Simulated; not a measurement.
# Co2B6V2, a composed functional: a self-consistent calculation at fixed positions

Program: an electronic-structure code (development build), plane waves with its own PAW datasets. The cell matches entry 1510897 of the Crystallography Open Database, at 1.025 times its volume per atom.

## Input

Lengths are in Å, energies in eV and positions fractional. Keys for the starting density, mixing and convergence are left out.

```yaml
crystal:
  lattice:
    - [3.065549, 0.0, 0.0]
    - [1.532774, -8.848747, 0.0]
    - [0.0, 0.0, -3.005045]
  atoms:
    - { symbol: Co, position: [0.205, 0.59, 0.75] }
    - { symbol: Co, position: [0.795, 0.41, 0.25] }
    - { symbol: B, position: [0.653, 0.694, 0.75] }
    - { symbol: B, position: [0.347, 0.306, 0.25] }
    - { symbol: V, position: [0.928, 0.144, 0.75] }
    - { symbol: V, position: [0.072, 0.856, 0.25] }
    - { symbol: B, position: [0.326, 0.348, 0.75] }
    - { symbol: B, position: [0.674, 0.652, 0.25] }
    - { symbol: B, position: [0.525, 0.95, 0.75] }
    - { symbol: B, position: [0.475, 0.05, 0.25] }
kpoints:
  mp_grid: { grid: [4, 1, 4], shift: [0, 0, 0] }
magnetization:
  spin_polarized: false
scf:
  occupations: { method: gaussian, width: 0.0142 }
hamiltonian:
  pseudopotentials: { kind: paw }
  xc:
    exchange: pbe
    correlation: pbe
    exx: { coeff: 0.306, omega: 0.221 }
basis:
  ecutwfc: 420
```

## Result

The hybrid ran on the mesh above. Its free energy and density were then corrected to a 6×2×6 mesh, by adding the change that a PBE run showed between the two meshes.

- Free energy: -17005.9007 eV per cell, -1700.5901 eV per atom (its zero depends on the PAW datasets)
- Valence electrons: 78
- k-points at the start of the run: 9
- Spin: not polarised

Electrons near each atom are the smooth valence density's integral over a sphere (radii in Å: Co 1.39, B 1.15, V 1.40). The spheres may overlap, only waves up to 11 Å⁻¹ are summed, and the values aren't ionic charges.

| Atom | Electrons |
|---|---|
| Co 1 | 17.93 |
| Co 2 | 17.93 |
| B 3 | 4.12 |
| B 4 | 4.12 |
| V 5 | 12.53 |
| V 6 | 12.53 |
| B 7 | 3.63 |
| B 8 | 3.63 |
| B 9 | 3.31 |
| B 10 | 3.31 |

Long-wave Fourier components of the smooth valence density, as its integral over the cell times exp(-iG·r), in electrons:

| h k l | d, Å | Re | Im |
|---|---|---|---|
| 0 1 0 | 8.849 | -12.3 | 0.00 |
| 0 2 0 | 4.424 | 6.42 | 0.00 |
| 1 0 0 | 3.021 | 16.4 | 0.00 |
| 1 1 0 | 3.021 | 16.4 | 0.00 |
| 0 3 0 | 2.950 | -4.88 | 0.00 |
| 0 1 1 | 2.845 | -1.86 | 0.00 |
| 0 1 -1 | 2.845 | 1.86 | 0.00 |
| 1 2 0 | 2.720 | -12.1 | 0.00 |
| 1 -1 0 | 2.720 | -12.1 | 0.00 |
| 0 2 1 | 2.486 | 32.6 | 0.00 |
| 0 2 -1 | 2.486 | -32.6 | 0.00 |
| 1 3 0 | 2.317 | 10.4 | 0.00 |
| 1 -2 0 | 2.317 | 10.4 | 0.00 |
| 0 4 0 | 2.212 | -25.2 | 0.00 |

This state isn't known to be the ground state.
